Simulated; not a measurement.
# Fe3Sn, r2SCAN +U: a self-consistent calculation at fixed positions

Program: an electronic-structure code (development build), plane waves with its own PAW datasets. The cell is a known structure type with other elements put in, at an estimated volume. It was generated, and needn't be a real material.

## Input

Lengths are in Å, energies in eV and positions fractional. Keys for the starting density, mixing and convergence are left out.

```yaml
crystal:
  lattice:
    - [0.0, 3.059179, 3.059179]
    - [3.059179, 0.0, 3.059179]
    - [3.059179, 3.059179, 0.0]
  atoms:
    - { symbol: Fe, position: [0.5, 0.5, 0.5] }
    - { symbol: Sn, position: [0.0, 0.0, 0.0] }
    - { symbol: Fe, position: [0.25, 0.25, 0.25] }
    - { symbol: Fe, position: [0.75, 0.75, 0.75] }
kpoints:
  mp_grid: { grid: [5, 5, 5], shift: [0.0, 0.0, 0.0] }
magnetization:
  spin_polarized: false
scf:
  occupations: { method: fermi_dirac }
  lower_state_search: "off"
hamiltonian:
  pseudopotentials: { kind: paw }
  xc: r2scan
  hubbard:
    projectors: all-electron-ortho-atomic
    sites: [{ species: Fe, l: d, u_eff: 2.23 }]
basis:
  ecutwfc: 500
```

## Result

- Free energy: -19486.1987 eV per cell, -4871.5497 eV per atom (its zero depends on the PAW datasets)
- Energy extrapolated to zero smearing: -19486.1823 eV per cell
- Valence electrons: 62
- k-points at the start of the run: 10
- Spin: not polarised

Electrons near each atom are the smooth valence density's integral over a sphere (radii in Å: Fe 1.40, Sn 1.40). The spheres may overlap, only waves up to 11 Å⁻¹ are summed, and the values aren't ionic charges.

| Atom | Electrons |
|---|---|
| Fe 1 | 15.54 |
| Sn 2 | 12.50 |
| Fe 3 | 15.70 |
| Fe 4 | 15.70 |

Eigenvalues of the Hubbard occupation matrices (for one spin):

- Fe 1 3d: 0.49 0.49 0.49 0.97 0.97
- Fe 3 3d: 0.50 0.50 0.84 0.84 0.84
- Fe 4 3d: 0.50 0.50 0.84 0.84 0.84

Long-wave Fourier components of the smooth valence density, as the integral over the cell of the density times exp(-iG·r), in electrons:

| h k l | d, Å | Re | Im |
|---|---|---|---|
| 0 0 1 | 3.532 | -3.18 | 0.00 |
| 0 1 0 | 3.532 | -3.18 | 0.00 |
| 1 0 0 | 3.532 | -3.18 | 0.00 |
| 1 1 1 | 3.532 | -3.18 | 0.00 |
| 0 1 1 | 3.059 | -3.35 | 0.00 |
| 1 0 1 | 3.059 | -3.35 | 0.00 |
| 1 1 0 | 3.059 | -3.35 | 0.00 |
| 1 2 1 | 2.163 | 32.8 | 0.00 |
| 2 1 1 | 2.163 | 32.8 | 0.00 |
| 0 1 -1 | 2.163 | 32.8 | 0.00 |
| 1 0 -1 | 2.163 | 32.8 | 0.00 |
| 1 1 2 | 2.163 | 32.8 | 0.00 |
| 1 -1 0 | 2.163 | 32.8 | 0.00 |
| 1 1 -1 | 1.845 | -3.06 | 0.00 |

This state isn't known to be the ground state. Spin polarisation was switched off, and a magnetic state may lie much lower.
